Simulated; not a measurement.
# Mg4H8, LDA: a self-consistent calculation at fixed positions

Program: an electronic-structure code (development build), plane waves with its own PAW datasets. The cell is a known structure type with other elements put in, at an estimated volume. It was generated, and needn't be a real material.

## Input

Lengths are in Å, energies in eV and positions fractional. Keys for the starting density, mixing and convergence are left out.

```yaml
crystal:
  lattice:
    - [2.246716, 3.891426, 0.0]
    - [-2.246716, 3.891426, 0.0]
    - [0.0, 0.0, 7.398895]
  atoms:
    - { symbol: Mg, position: [0.33333, 0.33334, 0.06681] }
    - { symbol: Mg, position: [0.66667, 0.66666, 0.56681] }
    - { symbol: Mg, position: [0.33333, 0.33334, 0.43319] }
    - { symbol: Mg, position: [0.66667, 0.66666, 0.93319] }
    - { symbol: H, position: [0.0, 0.0, 0.0] }
    - { symbol: H, position: [0.0, 0.0, 0.5] }
    - { symbol: H, position: [0.33977, 0.83011, 0.25] }
    - { symbol: H, position: [0.16988, 0.16989, 0.75] }
    - { symbol: H, position: [0.83012, 0.33976, 0.25] }
    - { symbol: H, position: [0.66023, 0.16989, 0.75] }
    - { symbol: H, position: [0.83012, 0.83011, 0.25] }
    - { symbol: H, position: [0.16988, 0.66024, 0.75] }
kpoints:
  mp_grid: { grid: [5, 5, 3], shift: [0.0, 0.0, 0.5] }
magnetization:
  spin_polarized: false
scf:
  occupations: { method: fermi_dirac }
  lower_state_search: "off"
hamiltonian:
  pseudopotentials: { kind: paw }
  xc: lda
basis:
  ecutwfc: 420
```

## Result

- Free energy: -7722.5251 eV per cell, -643.5438 eV per atom (its zero depends on the PAW datasets)
- Energy extrapolated to zero smearing: -7722.4744 eV per cell
- Valence electrons: 48
- k-points at the start of the run: 10
- Spin: not polarised

Electrons near each atom are the smooth valence density's integral over a sphere (radii in Å: Mg 1.40, H 0.66). The spheres may overlap, only waves up to 11 Å⁻¹ are summed, and the values aren't ionic charges.

| Atom | Electrons |
|---|---|
| Mg 1 | 8.83 |
| Mg 2 | 8.83 |
| Mg 3 | 8.83 |
| Mg 4 | 8.83 |
| H 5 | 0.48 |
| H 6 | 0.48 |
| H 7 | 0.49 |
| H 8 | 0.49 |
| H 9 | 0.49 |
| H 10 | 0.49 |
| H 11 | 0.49 |
| H 12 | 0.49 |

Long-wave Fourier components of the smooth valence density, as its integral over the cell times exp(-iG·r), in electrons:

| h k l | d, Å | Re | Im |
|---|---|---|---|
| 0 1 0 | 3.891 | -13.3 | 0.00 |
| 1 0 0 | 3.891 | -13.3 | 0.00 |
| 1 1 0 | 3.891 | -13.3 | 0.00 |
| 0 0 2 | 3.699 | 17.2 | 0.00 |
| 1 1 1 | 3.444 | 9.17 | 0.00 |
| 1 1 -1 | 3.444 | -9.17 | 0.00 |
| 0 1 1 | 3.444 | -9.17 | 0.00 |
| 0 1 -1 | 3.444 | 9.17 | 0.00 |
| 1 0 1 | 3.444 | -9.17 | 0.00 |
| 1 0 -1 | 3.444 | 9.17 | 0.00 |
| 1 1 2 | 2.681 | -8.24 | 0.00 |
| 1 1 -2 | 2.681 | -8.24 | 0.00 |
| 0 1 2 | 2.681 | -8.24 | 0.00 |
| 0 1 -2 | 2.681 | -8.24 | 0.00 |

This state isn't known to be the ground state.
